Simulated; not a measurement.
# K4Na2Al2F12, r2SCAN: a self-consistent calculation at fixed positions

Program: an electronic-structure code (development build), plane waves with its own PAW datasets. The cell is disordered. It was generated, and needn't be a real material.

## Input

Lengths are in Å, energies in eV and positions fractional. Keys for the starting density, mixing and convergence are left out.

```yaml
crystal:
  lattice:
    - [6.633285, -0.550287, -0.803503]
    - [-1.124542, 7.110014, -0.751344]
    - [0.942256, -0.04094, 5.641124]
  atoms:
    - { symbol: K, position: [0.481454, 0.315975, 0.391937] }
    - { symbol: K, position: [0.208295, 0.165886, 0.88185] }
    - { symbol: K, position: [0.922712, 0.513289, 0.140612] }
    - { symbol: K, position: [0.698818, 0.928993, 0.19616] }
    - { symbol: Na, position: [0.438096, 0.724293, 0.600537] }
    - { symbol: Na, position: [0.22548, 0.901278, 0.27469] }
    - { symbol: Al, position: [0.045273, 0.219902, 0.355225] }
    - { symbol: Al, position: [0.076246, 0.491649, 0.64414] }
    - { symbol: F, position: [0.029145, 0.790833, 0.89595] }
    - { symbol: F, position: [0.77533, 0.740417, 0.500164] }
    - { symbol: F, position: [0.34443, 0.558745, 0.218512] }
    - { symbol: F, position: [0.395395, 0.71934, 0.99269] }
    - { symbol: F, position: [0.76955, 0.490919, 0.648572] }
    - { symbol: F, position: [0.487069, 0.982711, 0.876341] }
    - { symbol: F, position: [0.886209, 0.919002, 0.810042] }
    - { symbol: F, position: [0.737262, 0.310731, 0.801711] }
    - { symbol: F, position: [0.621539, 0.652147, 0.882864] }
    - { symbol: F, position: [0.4335, 0.027011, 0.585708] }
    - { symbol: F, position: [0.604028, 0.196717, 0.99561] }
    - { symbol: F, position: [0.528709, 0.414562, 0.850564] }
kpoints:
  mp_grid: { grid: [3, 3, 3], shift: [0.5, 0.5, 0.0] }
magnetization:
  spin_polarized: false
scf:
  occupations: { method: fermi_dirac }
  lower_state_search: "off"
hamiltonian:
  pseudopotentials: { kind: paw }
  xc: r2scan
basis:
  ecutwfc: 500
```

## Result

- Free energy: -19922.2020 eV per cell, -996.1101 eV per atom (its zero depends on the PAW datasets)
- Energy extrapolated to zero smearing: -19921.9962 eV per cell
- Valence electrons: 144
- k-points at the start of the run: 14
- Spin: not polarised

Electrons near each atom are the smooth valence density's integral over a sphere (radii in Å: K 1.40, Na 1.40, Al 1.40, F 0.96). The spheres may overlap, only waves up to 11 Å⁻¹ are summed, and the values aren't ionic charges.

| Atom | Electrons |
|---|---|
| K 1 | 7.98 |
| K 2 | 7.98 |
| K 3 | 7.94 |
| K 4 | 7.98 |
| Na 5 | 8.55 |
| Na 6 | 8.34 |
| Al 7 | 1.98 |
| Al 8 | 1.95 |
| F 9 | 6.66 |
| F 10 | 6.69 |
| F 11 | 6.67 |
| F 12 | 6.67 |
| F 13 | 6.70 |
| F 14 | 6.70 |
| F 15 | 6.65 |
| F 16 | 6.71 |
| F 17 | 6.64 |
| F 18 | 6.75 |
| F 19 | 6.72 |
| F 20 | 6.71 |

Long-wave Fourier components of the smooth valence density, as the integral over the cell of the density times exp(-iG·r), in electrons:

| h k l | d, Å | Re | Im |
|---|---|---|---|
| 0 1 0 | 6.999 | 0.20 | 15.4 |
| 1 0 0 | 6.536 | -29.6 | 9.89 |
| 0 0 1 | 5.666 | 18.2 | 17.9 |
| 1 -1 0 | 5.400 | -1.54 | -15.3 |
| 0 1 -1 | 4.709 | 0.03 | -2.90 |
| 1 1 0 | 4.329 | 2.98 | -6.02 |
| 1 0 1 | 4.316 | -13.3 | -5.51 |
| 1 0 -1 | 4.248 | 15.8 | 7.68 |
| 0 1 1 | 4.151 | 5.12 | -0.91 |
| 1 -1 1 | 4.149 | 6.48 | 7.43 |
| 1 -1 -1 | 3.707 | -13.8 | -3.75 |
| 1 1 -1 | 3.560 | -1.77 | 5.46 |
| 0 2 0 | 3.499 | -1.52 | 8.07 |
| 1 -2 0 | 3.410 | 13.2 | -6.45 |

This state isn't known to be the ground state.
